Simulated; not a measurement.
# SbSiTe3, PBE: a self-consistent calculation at fixed positions

Program: an electronic-structure code (development build), plane waves with its own PAW datasets. The cell is a known structure type with other elements put in, then strained and with its atoms displaced. It was generated, and needn't be a real material.

## Input

Lengths are in Å, energies in eV and positions fractional. Keys for the starting density, mixing and convergence are left out.

```yaml
crystal:
  lattice:
    - [3.481793, 6.082181, -0.062088]
    - [-3.32288, 5.990432, -0.027722]
    - [-0.034654, -0.052286, 7.090769]
  atoms:
    - { symbol: Sb, position: [0.365435, 0.349333, 0.493175] }
    - { symbol: Si, position: [0.008447, 0.989615, 0.365013] }
    - { symbol: Te, position: [0.015613, 0.655915, 0.268427] }
    - { symbol: Te, position: [0.323148, 0.016381, 0.235022] }
    - { symbol: Te, position: [0.644598, 0.338298, 0.224409] }
kpoints:
  mp_grid: { grid: [3, 3, 3], shift: [0.0, 0.0, 0.0] }
magnetization:
  spin_polarized: false
scf:
  occupations: { method: gaussian, width: 0.0334 }
  lower_state_search: "off"
hamiltonian:
  pseudopotentials: { kind: paw }
  xc: pbe
basis:
  ecutwfc: 420
```

## Result

- Free energy: -28058.6277 eV per cell, -5611.7255 eV per atom (its zero depends on the PAW datasets)
- Energy extrapolated to zero smearing: -28058.6251 eV per cell
- Valence electrons: 67
- k-points at the start of the run: 14
- Spin: not polarised

Electrons near each atom are the smooth valence density's integral over a sphere (radii in Å: Sb 1.40, Si 1.40, Te 1.40). The spheres may overlap, only waves up to 11 Å⁻¹ are summed, and the values aren't ionic charges.

| Atom | Electrons |
|---|---|
| Sb 1 | 13.00 |
| Si 2 | 3.35 |
| Te 3 | 14.19 |
| Te 4 | 14.06 |
| Te 5 | 14.09 |

Long-wave Fourier components of the smooth valence density, as its integral over the cell times exp(-iG·r), in electrons:

| h k l | d, Å | Re | Im |
|---|---|---|---|
| 0 0 1 | 7.090 | -13.4 | -45.5 |
| 1 1 0 | 6.034 | -0.12 | 14.4 |
| 1 0 0 | 5.995 | -6.44 | -12.5 |
| 0 1 0 | 5.860 | -5.77 | -11.7 |
| 1 1 -1 | 4.629 | 0.84 | -11.9 |
| 1 0 -1 | 4.614 | 6.06 | 9.86 |
| 1 1 1 | 4.562 | 5.22 | -14.4 |
| 1 0 1 | 4.542 | -0.08 | 8.63 |
| 0 1 1 | 4.519 | 4.36 | 5.78 |
| 0 1 -1 | 4.514 | 7.81 | 6.41 |
| 0 0 2 | 3.545 | -21.3 | -0.38 |
| 2 1 0 | 3.504 | -6.71 | 21.6 |
| 1 2 0 | 3.423 | -5.32 | -30.5 |
| 1 -1 0 | 3.401 | -2.65 | -28.6 |

This state isn't known to be the ground state.
